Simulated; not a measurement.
# O8K4As4, PBEsol: a self-consistent calculation at fixed positions

Program: an electronic-structure code (development build), plane waves with its own PAW datasets. The cell is strained, with displaced atoms. It was generated, and needn't be a real material.

## Input

Lengths are in Å, energies in eV and positions fractional. Keys for the starting density, mixing and convergence are left out.

```yaml
crystal:
  lattice:
    - [7.436035, 0.081837, -0.041241]
    - [0.085603, 7.732534, -0.008527]
    - [-0.031095, -0.006147, 5.591057]
  atoms:
    - { symbol: O, position: [0.281373, 0.059079, 0.253108] }
    - { symbol: O, position: [0.721219, 0.940081, 0.749335] }
    - { symbol: O, position: [0.281081, 0.440901, 0.749703] }
    - { symbol: O, position: [0.715951, 0.558002, 0.240366] }
    - { symbol: K, position: [0.367522, 0.401079, 0.254901] }
    - { symbol: K, position: [0.636576, 0.593711, 0.741577] }
    - { symbol: K, position: [0.366664, 0.095582, 0.744814] }
    - { symbol: K, position: [0.635906, 0.902971, 0.253807] }
    - { symbol: O, position: [0.265033, 0.753816, 0.995298] }
    - { symbol: O, position: [0.744178, 0.249465, 0.500166] }
    - { symbol: O, position: [0.744168, 0.254907, 0.005063] }
    - { symbol: O, position: [0.25807, 0.750055, 0.498107] }
    - { symbol: As, position: [0.144816, 0.864756, 0.244579] }
    - { symbol: As, position: [0.855078, 0.126246, 0.761281] }
    - { symbol: As, position: [0.145942, 0.628675, 0.758005] }
    - { symbol: As, position: [0.855747, 0.370088, 0.247034] }
kpoints:
  mp_grid: { grid: [3, 3, 3], shift: [0.0, 0.0, 0.5] }
magnetization:
  spin_polarized: false
scf:
  occupations: { method: fermi_dirac }
  lower_state_search: "off"
hamiltonian:
  pseudopotentials: { kind: paw }
  xc: pbesol
basis:
  ecutwfc: 420
```

## Result

- Free energy: -29806.7822 eV per cell, -1862.9239 eV per atom (its zero depends on the PAW datasets)
- Energy extrapolated to zero smearing: -29806.7822 eV per cell
- Valence electrons: 144
- k-points at the start of the run: 14
- Spin: not polarised

Electrons near each atom are the smooth valence density's integral over a sphere (radii in Å: O 0.95, K 1.40, As 1.40). The spheres may overlap, only waves up to 11 Å⁻¹ are summed, and the values aren't ionic charges.

| Atom | Electrons |
|---|---|
| O 1 | 5.59 |
| O 2 | 5.64 |
| O 3 | 5.65 |
| O 4 | 5.64 |
| K 5 | 7.83 |
| K 6 | 7.83 |
| K 7 | 7.83 |
| K 8 | 7.83 |
| O 9 | 5.70 |
| O 10 | 5.66 |
| O 11 | 5.72 |
| O 12 | 5.67 |
| As 13 | 14.75 |
| As 14 | 14.78 |
| As 15 | 14.82 |
| As 16 | 14.92 |

Long-wave Fourier components of the smooth valence density, as the integral over the cell of the density times exp(-iG·r), in electrons:

| h k l | d, Å | Re | Im |
|---|---|---|---|
| 0 1 0 | 7.731 | -0.21 | 0.28 |
| 1 0 0 | 7.434 | 6.85 | 0.15 |
| 0 0 1 | 5.591 | 1.39 | -0.15 |
| 1 1 0 | 5.419 | 31.3 | 0.05 |
| 1 -1 0 | 5.301 | -31.0 | 0.05 |
| 0 1 -1 | 4.535 | 0.18 | -0.25 |
| 0 1 1 | 4.526 | -0.22 | 0.45 |
| 1 0 -1 | 4.492 | 1.37 | 0.30 |
| 1 0 1 | 4.445 | 1.89 | 0.50 |
| 1 1 -1 | 3.910 | 29.8 | -0.05 |
| 1 1 1 | 3.873 | -26.6 | -0.34 |
| 0 2 0 | 3.866 | 0.71 | 0.69 |
| 1 -1 -1 | 3.859 | 27.1 | -0.26 |
| 1 -1 1 | 3.834 | -29.4 | 0.81 |

This state isn't known to be the ground state.
